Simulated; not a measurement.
# Pt2ZnHg, a composed functional: a self-consistent calculation at fixed positions

Program: an electronic-structure code (development build), plane waves with its own PAW datasets. The cell is a known structure type with other elements put in, at an estimated volume, with no exact symmetry. It was generated, and needn't be a real material.

## Input

Lengths are in Å, energies in eV and positions fractional. Keys for the starting density, mixing and convergence are left out.

```yaml
crystal:
  lattice:
    - [2.83807077, 0.10183702, 0.03887563]
    - [0.10183702, 2.85859737, 0.07435292]
    - [0.09705405, 0.18562641, 7.49524639]
  atoms:
    - { symbol: Pt, position: [0.405705, 0.470622, 0.226649] }
    - { symbol: Pt, position: [0.427665, 0.549036, 0.778914] }
    - { symbol: Zn, position: [0.995474, 0.99333, 0.028136] }
    - { symbol: Hg, position: [0.062005, 0.920253, 0.524123] }
kpoints:
  mp_grid: { grid: [6, 6, 3], shift: [0.5, 0.5, 0.0] }
magnetization:
  spin_polarized: false
scf:
  occupations: { method: gaussian, width: 0.0848 }
  lower_state_search: "off"
hamiltonian:
  pseudopotentials: { kind: paw }
  xc: { exchange: { rpw86: 0.79, b88: 0.21 }, correlation: pbe }
basis:
  ecutwfc: 420
```

## Result

- Free energy: -42416.0974 eV per cell, -10604.0243 eV per atom (its zero depends on the PAW datasets)
- Energy extrapolated to zero smearing: -42416.0948 eV per cell
- Valence electrons: 68
- k-points at the start of the run: 54
- Spin: not polarised

Electrons near each atom are the smooth valence density's integral over a sphere (radii in Å: Pt 1.40, Zn 1.40, Hg 1.40). The spheres may overlap, only waves up to 11 Å⁻¹ are summed, and the values aren't ionic charges.

| Atom | Electrons |
|---|---|
| Pt 1 | 17.19 |
| Pt 2 | 17.21 |
| Zn 3 | 11.84 |
| Hg 4 | 18.97 |

Long-wave Fourier components of the smooth valence density, as its integral over the cell times exp(-iG·r), in electrons:

| h k l | d, Å | Re | Im |
|---|---|---|---|
| 0 0 1 | 7.486 | -1.72 | 0.71 |
| 0 0 2 | 3.743 | -1.73 | -6.76 |
| 0 1 0 | 2.850 | -1.36 | 7.35 |
| 1 0 0 | 2.832 | 1.41 | -14.6 |
| 0 1 1 | 2.709 | -10.6 | -4.34 |
| 1 0 1 | 2.670 | -5.71 | 2.42 |
| 1 0 -1 | 2.628 | -4.63 | 3.25 |
| 0 1 -1 | 2.621 | 0.41 | -5.06 |
| 0 0 3 | 2.495 | -11.3 | 1.17 |
| 0 1 2 | 2.324 | 29.7 | -1.60 |
| 1 0 2 | 2.285 | 26.7 | -1.42 |
| 1 0 -2 | 2.233 | 28.0 | 9.59 |
| 0 1 -2 | 2.216 | 27.6 | 8.73 |
| 1 1 0 | 2.084 | 26.4 | 7.18 |

This state isn't known to be the ground state.
